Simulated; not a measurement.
# Dy2S4Sb2, PBE: a self-consistent calculation at fixed positions

Program: an electronic-structure code (development build), plane waves with its own PAW datasets. The cell is disordered. It was generated, and needn't be a real material.

## Input

Lengths are in Å, energies in eV and positions fractional. Keys for the starting density, mixing and convergence are left out.

```yaml
crystal:
  lattice:
    - [5.322837, 0.829167, 0.678412]
    - [-0.128483, 5.485704, 0.108065]
    - [-0.690828, 0.584641, 7.808661]
  atoms:
    - { symbol: Dy, position: [0.795647, 0.804647, 0.902445] }
    - { symbol: Dy, position: [0.254072, 0.822012, 0.264994] }
    - { symbol: S, position: [0.907012, 0.143916, 0.527068] }
    - { symbol: S, position: [0.085456, 0.259698, 0.977841] }
    - { symbol: Sb, position: [0.362844, 0.423518, 0.627377] }
    - { symbol: Sb, position: [0.598977, 0.295459, 0.13756] }
    - { symbol: S, position: [0.294125, 0.924048, 0.694102] }
    - { symbol: S, position: [0.781337, 0.621996, 0.464723] }
kpoints:
  mp_grid: { grid: [4, 4, 3], shift: [0.5, 0.5, 0.5] }
magnetization:
  spin_polarized: false
scf:
  occupations: { method: fermi_dirac }
  lower_state_search: "off"
hamiltonian:
  pseudopotentials: { kind: paw }
  xc: pbe
basis:
  ecutwfc: 420
```

## Result

- Free energy: -37783.8020 eV per cell, -4722.9753 eV per atom (its zero depends on the PAW datasets)
- Energy extrapolated to zero smearing: -37782.9523 eV per cell
- Valence electrons: 94
- k-points at the start of the run: 24
- Spin: not polarised

Electrons near each atom are the smooth valence density's integral over a sphere (radii in Å: Dy 1.40, S 1.32, Sb 1.40). The spheres may overlap, only waves up to 11 Å⁻¹ are summed, and the values aren't ionic charges.

| Atom | Electrons |
|---|---|
| Dy 1 | 17.72 |
| Dy 2 | 17.73 |
| S 3 | 5.02 |
| S 4 | 5.11 |
| Sb 5 | 12.79 |
| Sb 6 | 12.92 |
| S 7 | 5.17 |
| S 8 | 5.06 |

Long-wave Fourier components of the smooth valence density, as its integral over the cell times exp(-iG·r), in electrons:

| h k l | d, Å | Re | Im |
|---|---|---|---|
| 0 0 1 | 7.819 | 5.55 | -2.80 |
| 0 1 0 | 5.418 | 1.95 | 10.2 |
| 1 0 0 | 5.378 | -6.30 | -2.51 |
| 0 1 1 | 4.654 | 8.45 | -1.27 |
| 1 0 1 | 4.510 | -5.90 | 21.8 |
| 1 0 -1 | 4.356 | 10.8 | 12.5 |
| 0 1 -1 | 4.276 | 6.44 | 6.75 |
| 1 1 0 | 4.088 | 11.3 | 8.76 |
| 0 0 2 | 3.910 | -3.91 | -5.32 |
| 1 1 1 | 3.775 | -20.2 | -16.4 |
| 1 -1 0 | 3.594 | 8.60 | -9.63 |
| 1 1 -1 | 3.487 | 0.92 | 27.2 |
| 0 1 2 | 3.316 | -33.7 | 2.65 |
| 1 -1 -1 | 3.310 | 19.0 | -30.7 |

This state isn't known to be the ground state.
